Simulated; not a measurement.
# Be4Ba2N4, PBE: a self-consistent calculation at fixed positions

Program: an electronic-structure code (development build), plane waves with its own PAW datasets. The cell is a known structure type with other elements put in, then strained and with its atoms displaced. It was generated, and needn't be a real material. It carries a charge of -1 e.

## Input

Lengths are in Å, energies in eV and positions fractional. Keys for the starting density, mixing and convergence are left out.

```yaml
crystal:
  lattice:
    - [-2.907809, 2.933079, 3.913931]
    - [2.904241, -2.895831, 3.883547]
    - [2.90282, 2.890843, -3.886203]
  atoms:
    - { symbol: Be, position: [0.846029, 0.369435, 0.236823] }
    - { symbol: Be, position: [0.36967, 0.107604, 0.466699] }
    - { symbol: Be, position: [0.124386, 0.62876, 0.744398] }
    - { symbol: Be, position: [0.649269, 0.894192, 0.522368] }
    - { symbol: Ba, position: [0.27155, 0.286904, 0.029313] }
    - { symbol: Ba, position: [0.755188, 0.749937, 0.003898] }
    - { symbol: "N", position: [0.311548, 0.823747, 0.147776] }
    - { symbol: "N", position: [0.845734, 0.653097, 0.505136] }
    - { symbol: "N", position: [0.671488, 0.164732, 0.82433] }
    - { symbol: "N", position: [0.166063, 0.321934, 0.507263] }
kpoints:
  mp_grid: { grid: [4, 4, 5], shift: [0.5, 0.0, 0.0] }
magnetization:
  spin_polarized: false
scf:
  occupations: { method: gaussian, width: 0.048 }
  lower_state_search: "off"
hamiltonian:
  pseudopotentials: { kind: paw }
  xc: pbe
total_charge: -1
basis:
  ecutwfc: 420
```

## Result

- Free energy: -13804.5552 eV per cell, -1380.4555 eV per atom (its zero depends on the PAW datasets)
- Energy extrapolated to zero smearing: -13804.5532 eV per cell
- Valence electrons: 49
- k-points at the start of the run: 40
- Spin: not polarised

Electrons near each atom are the smooth valence density's integral over a sphere (radii in Å: Be 1.31, Ba 1.40, N 1.02). The spheres may overlap, only waves up to 11 Å⁻¹ are summed, and the values aren't ionic charges.

| Atom | Electrons |
|---|---|
| Be 1 | 3.38 |
| Be 2 | 3.46 |
| Be 3 | 3.75 |
| Be 4 | 3.15 |
| Ba 5 | 7.56 |
| Ba 6 | 7.55 |
| N 7 | 5.02 |
| N 8 | 5.06 |
| N 9 | 5.01 |
| N 10 | 4.93 |

Long-wave Fourier components of the smooth valence density, as the integral over the cell of the density times exp(-iG·r), in electrons:

| h k l | d, Å | Re | Im |
|---|---|---|---|
| 1 0 0 | 4.687 | 0.36 | -0.12 |
| 1 0 -1 | 4.659 | 0.39 | -0.39 |
| 0 1 0 | 4.655 | -1.42 | -0.09 |
| 0 1 -1 | 4.645 | -0.29 | 0.77 |
| 1 -1 0 | 4.116 | 4.22 | -0.42 |
| 0 0 1 | 4.109 | 4.82 | -0.47 |
| 1 1 -1 | 3.899 | 10.2 | 1.56 |
| 1 -1 1 | 2.912 | -0.95 | -0.37 |
| 1 -1 -1 | 2.904 | 0.21 | 1.35 |
| 2 0 -1 | 2.841 | -11.0 | 0.00 |
| 1 1 0 | 2.837 | -9.55 | 1.35 |
| 0 2 -1 | 2.820 | -10.5 | 1.59 |
| 1 1 -2 | 2.820 | -10.7 | -1.00 |
| 2 -1 0 | 2.477 | 7.16 | -0.78 |

This state isn't known to be the ground state.
